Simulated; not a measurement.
# PF2Fe, PBE +U: a self-consistent calculation at fixed positions

Program: an electronic-structure code (development build), plane waves with its own PAW datasets. The cell is a known structure type with other elements put in, then strained and with its atoms displaced. It was generated, and needn't be a real material.

## Input

Lengths are in Å, energies in eV and positions fractional. Keys for the starting density, mixing and convergence are left out.

```yaml
crystal:
  lattice:
    - [3.095388, 0.060233, -0.039755]
    - [-1.495531, 2.585719, -0.03007]
    - [-1.611366, 0.724228, 6.39104]
  atoms:
    - { symbol: P, position: [0.970427, 0.998179, 0.997389] }
    - { symbol: F, position: [0.053932, 0.844009, 0.31185] }
    - { symbol: F, position: [0.887666, 0.120037, 0.658112] }
    - { symbol: Fe, position: [0.541747, 0.568727, 0.49584] }
kpoints:
  mp_grid: { grid: [7, 7, 3], shift: [0.0, 0.5, 0.5] }
magnetization:
  spin_polarized: true
scf:
  occupations: { method: gaussian, width: 0.0746 }
hamiltonian:
  pseudopotentials: { kind: paw }
  xc: pbe
  hubbard:
    projectors: all-electron-ortho-atomic
    sites: [{ species: Fe, l: d, u_eff: 3.09 }]
basis:
  ecutwfc: 420
```

## Result

- Free energy: -6848.6881 eV per cell, -1712.1720 eV per atom (its zero depends on the PAW datasets)
- Energy extrapolated to zero smearing: -6848.6856 eV per cell
- Valence electrons: 35
- k-points at the start of the run: 74
- Spin: collinear
- Total spin moment of the cell: about 3.6 μB

Electrons near each atom are the smooth valence density's integral over a sphere (radii in Å: P 1.39, F 0.96, Fe 1.40). The spheres may overlap, only waves up to 11 Å⁻¹ are summed, and the values aren't ionic charges. The spin moments are the program's own, from other spheres that don't overlap.

| Atom | Electrons | Spin moment, μB |
|---|---|---|
| P 1 | 4.07 | 0.01 |
| F 2 | 6.75 | 0.06 |
| F 3 | 6.78 | 0.07 |
| Fe 4 | 15.76 | 2.96 |

Eigenvalues of the Hubbard occupation matrices (spin up; spin down):

- Fe 4 3d: 0.99 0.99 1.00 1.00 1.00; 0.03 0.06 0.08 0.40 0.98

Long-wave Fourier components of the smooth valence density, as its integral over the cell times exp(-iG·r), in electrons:

| h k l | d, Å | Re | Im |
|---|---|---|---|
| 0 0 1 | 6.383 | -16.7 | -0.88 |
| 0 0 2 | 3.192 | 7.64 | -0.48 |
| 1 0 0 | 2.666 | -0.60 | 4.59 |
| 1 0 -1 | 2.634 | 11.6 | -2.81 |
| 0 1 0 | 2.602 | -2.04 | 5.10 |
| 1 -1 -1 | 2.594 | -1.49 | -1.54 |
| 1 -1 0 | 2.523 | 12.7 | 2.03 |
| 0 1 1 | 2.498 | 13.8 | -3.24 |
| 0 1 -1 | 2.330 | 0.42 | -4.48 |
| 1 0 1 | 2.317 | 2.69 | -4.28 |
| 1 -1 -2 | 2.299 | 1.94 | 2.19 |
| 1 0 -2 | 2.255 | -16.4 | 3.05 |
| 1 -1 1 | 2.159 | -16.5 | -3.02 |
| 0 0 3 | 2.128 | -0.24 | 1.72 |

This state isn't known to be the ground state.
